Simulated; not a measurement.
# TbO4BrSb2, PBE: a self-consistent calculation at fixed positions

Program: an electronic-structure code (development build), plane waves with its own PAW datasets. The cell is a known structure type with other elements put in, at an estimated volume. It was generated, and needn't be a real material.

## Input

Lengths are in Å, energies in eV and positions fractional. Keys for the starting density, mixing and convergence are left out.

```yaml
crystal:
  lattice:
    - [3.843369, 0.0, 0.0]
    - [0.0, 3.843369, 0.0]
    - [0.0, 0.0, 9.070415]
  atoms:
    - { symbol: Tb, position: [0.0, 0.0, 0.0] }
    - { symbol: O, position: [0.5, 0.0, 0.846] }
    - { symbol: O, position: [0.0, 0.5, 0.846] }
    - { symbol: O, position: [0.5, 0.0, 0.154] }
    - { symbol: O, position: [0.0, 0.5, 0.154] }
    - { symbol: Br, position: [0.0, 0.0, 0.5] }
    - { symbol: Sb, position: [0.5, 0.5, 0.7271] }
    - { symbol: Sb, position: [0.5, 0.5, 0.2729] }
kpoints:
  mp_grid: { grid: [5, 5, 2], shift: [0.5, 0.5, 0.5] }
magnetization:
  spin_polarized: false
scf:
  occupations: { method: fermi_dirac }
  lower_state_search: "off"
hamiltonian:
  pseudopotentials: { kind: paw }
  xc: pbe
basis:
  ecutwfc: 420
```

## Result

- Free energy: -27965.3421 eV per cell, -3495.6678 eV per atom (its zero depends on the PAW datasets)
- Energy extrapolated to zero smearing: -27964.9974 eV per cell
- Valence electrons: 80
- k-points at the start of the run: 6
- Spin: not polarised

Electrons near each atom are the smooth valence density's integral over a sphere (radii in Å: Tb 1.40, O 0.95, Br 1.40, Sb 1.40). The spheres may overlap, only waves up to 11 Å⁻¹ are summed, and the values aren't ionic charges.

| Atom | Electrons |
|---|---|
| Tb 1 | 16.93 |
| O 2 | 5.68 |
| O 3 | 5.68 |
| O 4 | 5.68 |
| O 5 | 5.68 |
| Br 6 | 6.05 |
| Sb 7 | 12.92 |
| Sb 8 | 12.92 |

Long-wave Fourier components of the smooth valence density, as the integral over the cell of the density times exp(-iG·r), in electrons:

| h k l | d, Å | Re | Im |
|---|---|---|---|
| 0 0 1 | 9.070 | 20.5 | 0.00 |
| 0 0 2 | 4.535 | -9.72 | 0.00 |
| 0 1 0 | 3.843 | -2.90 | 0.00 |
| 1 0 0 | 3.843 | -2.90 | 0.00 |
| 0 1 1 | 3.539 | 12.3 | 0.00 |
| 0 1 -1 | 3.539 | 12.3 | 0.00 |
| 1 0 1 | 3.539 | 12.3 | 0.00 |
| 1 0 -1 | 3.539 | 12.3 | 0.00 |
| 0 0 3 | 3.023 | -1.38 | 0.00 |
| 0 1 2 | 2.932 | 30.6 | 0.00 |
| 0 1 -2 | 2.932 | 30.6 | 0.00 |
| 1 0 2 | 2.932 | 30.6 | 0.00 |
| 1 0 -2 | 2.932 | 30.6 | 0.00 |
| 1 1 0 | 2.718 | 12.4 | 0.00 |

This state isn't known to be the ground state. Spin polarisation was switched off, and a magnetic state may lie much lower.
